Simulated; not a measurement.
# Nb2Te8, PBEsol: a self-consistent calculation at fixed positions

Program: an electronic-structure code (development build), plane waves with its own PAW datasets. The cell matches entry 1539312 of the Crystallography Open Database, at 0.986 times its volume per atom.

## Input

Lengths are in Å, energies in eV and positions fractional. Keys for the starting density, mixing and convergence are left out.

```yaml
crystal:
  lattice:
    - [6.46830957, 0.0, 0.0]
    - [0.0, 6.46830957, 0.0]
    - [0.0, 0.0, 6.80471343]
  atoms:
    - { symbol: Nb, position: [0.0, 0.0, 0.25] }
    - { symbol: Nb, position: [0.0, 0.0, 0.75] }
    - { symbol: Te, position: [0.1425, 0.3316, 0.0] }
    - { symbol: Te, position: [0.6684, 0.1425, 0.0] }
    - { symbol: Te, position: [0.8575, 0.6684, 0.0] }
    - { symbol: Te, position: [0.3316, 0.8575, 0.0] }
    - { symbol: Te, position: [0.8575, 0.3316, 0.5] }
    - { symbol: Te, position: [0.3316, 0.1425, 0.5] }
    - { symbol: Te, position: [0.1425, 0.6684, 0.5] }
    - { symbol: Te, position: [0.6684, 0.8575, 0.5] }
kpoints:
  mp_grid: { grid: [3, 3, 3], shift: [0.5, 0.5, 0.5] }
magnetization:
  spin_polarized: false
scf:
  occupations: { method: fermi_dirac, width: 0.1034 }
  lower_state_search: "off"
hamiltonian:
  pseudopotentials: { kind: paw }
  xc: pbesol
basis:
  ecutwfc: 420
```

## Result

- Free energy: -64206.4448 eV per cell, -6420.6445 eV per atom (its zero depends on the PAW datasets)
- Energy extrapolated to zero smearing: -64206.3942 eV per cell
- Valence electrons: 154
- k-points at the start of the run: 6
- Spin: not polarised

Electrons near each atom are the smooth valence density's integral over a sphere (radii in Å: Nb 1.40, Te 1.40). The spheres may overlap, only waves up to 11 Å⁻¹ are summed, and the values aren't ionic charges.

| Atom | Electrons |
|---|---|
| Nb 1 | 11.32 |
| Nb 2 | 11.32 |
| Te 3 | 14.11 |
| Te 4 | 14.11 |
| Te 5 | 14.11 |
| Te 6 | 14.11 |
| Te 7 | 14.11 |
| Te 8 | 14.11 |
| Te 9 | 14.11 |
| Te 10 | 14.11 |

Long-wave Fourier components of the smooth valence density, as its integral over the cell times exp(-iG·r), in electrons:

| h k l | d, Å | Re | Im |
|---|---|---|---|
| 0 1 0 | 6.468 | 29.6 | 0.00 |
| 1 0 0 | 6.468 | 29.6 | 0.00 |
| 1 1 0 | 4.574 | -11.1 | 0.00 |
| 1 -1 0 | 4.574 | -11.1 | 0.00 |
| 0 0 2 | 3.402 | 67.3 | 0.00 |
| 0 2 0 | 3.234 | -14.9 | 0.00 |
| 2 0 0 | 3.234 | -14.9 | 0.00 |
| 0 1 2 | 3.011 | -8.55 | 0.00 |
| 0 1 -2 | 3.011 | -8.55 | 0.00 |
| 1 0 2 | 3.011 | -8.55 | 0.00 |
| 1 0 -2 | 3.011 | -8.55 | 0.00 |
| 1 2 0 | 2.893 | 4.87 | 0.00 |
| 1 -2 0 | 2.893 | 4.87 | 0.00 |
| 2 1 0 | 2.893 | 4.87 | 0.00 |

This state isn't known to be the ground state.
